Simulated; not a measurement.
# CoNiTm4As4, PBE: a self-consistent calculation at fixed positions

Program: an electronic-structure code (development build), plane waves with its own PAW datasets. The cell is a crystal's, with a point defect. It was generated, and needn't be a real material.

## Input

Lengths are in Å, energies in eV and positions fractional. Keys for the starting density, mixing and convergence are left out.

```yaml
crystal:
  lattice:
    - [4.213112, 0.010216, -0.086053]
    - [-2.097708, 3.54714, 0.072769]
    - [-0.289555, 0.115559, 13.951235]
  atoms:
    - { symbol: Co, position: [0.930515, 0.997387, 0.241972] }
    - { symbol: Ni, position: [0.01124, 0.989559, 0.768358] }
    - { symbol: Tm, position: [0.350531, 0.686716, 0.615913] }
    - { symbol: Tm, position: [0.725808, 0.47715, 0.115771] }
    - { symbol: Tm, position: [0.327235, 0.7063, 0.847493] }
    - { symbol: Tm, position: [0.647478, 0.347209, 0.379463] }
    - { symbol: As, position: [0.015296, 0.014472, 0.005096] }
    - { symbol: As, position: [0.998228, 0.975392, 0.504586] }
    - { symbol: As, position: [0.381717, 0.754449, 0.274237] }
    - { symbol: As, position: [0.651181, 0.338475, 0.755915] }
kpoints:
  mp_grid: { grid: [5, 5, 2], shift: [0.5, 0.5, 0.0] }
magnetization:
  spin_polarized: false
scf:
  occupations: { method: fermi_dirac }
  lower_state_search: "off"
hamiltonian:
  pseudopotentials: { kind: paw }
  xc: pbe
basis:
  ecutwfc: 420
```

## Result

- Free energy: -82042.3144 eV per cell, -8204.2314 eV per atom (its zero depends on the PAW datasets)
- Energy extrapolated to zero smearing: -82041.5478 eV per cell
- Valence electrons: 187
- k-points at the start of the run: 26
- Spin: not polarised

Electrons near each atom are the smooth valence density's integral over a sphere (radii in Å: Co 1.39, Ni 1.38, Tm 1.40, As 1.40). The spheres may overlap, only waves up to 11 Å⁻¹ are summed, and the values aren't ionic charges.

| Atom | Electrons |
|---|---|
| Co 1 | 16.95 |
| Ni 2 | 17.99 |
| Tm 3 | 20.89 |
| Tm 4 | 21.01 |
| Tm 5 | 21.16 |
| Tm 6 | 20.97 |
| As 7 | 14.12 |
| As 8 | 14.18 |
| As 9 | 14.57 |
| As 10 | 14.52 |

Long-wave Fourier components of the smooth valence density, as its integral over the cell times exp(-iG·r), in electrons:

| h k l | d, Å | Re | Im |
|---|---|---|---|
| 0 0 1 | 13.941 | -2.19 | 3.98 |
| 0 0 2 | 6.971 | -32.8 | 4.79 |
| 0 0 3 | 4.647 | -9.62 | -11.2 |
| 1 0 0 | 3.631 | 3.48 | 7.15 |
| 1 -1 0 | 3.613 | 10.7 | -7.51 |
| 0 1 0 | 3.552 | 6.73 | 19.5 |
| 1 0 -1 | 3.537 | -21.0 | 5.52 |
| 1 -1 -1 | 3.536 | 23.2 | 2.04 |
| 1 0 1 | 3.491 | 44.2 | 4.06 |
| 0 0 4 | 3.485 | 5.04 | -31.3 |
| 1 -1 1 | 3.461 | -9.42 | -12.2 |
| 0 1 1 | 3.456 | -16.6 | 5.91 |
| 0 1 -1 | 3.428 | 14.4 | -3.02 |
| 1 -1 -2 | 3.267 | 7.62 | 2.37 |

This state isn't known to be the ground state.
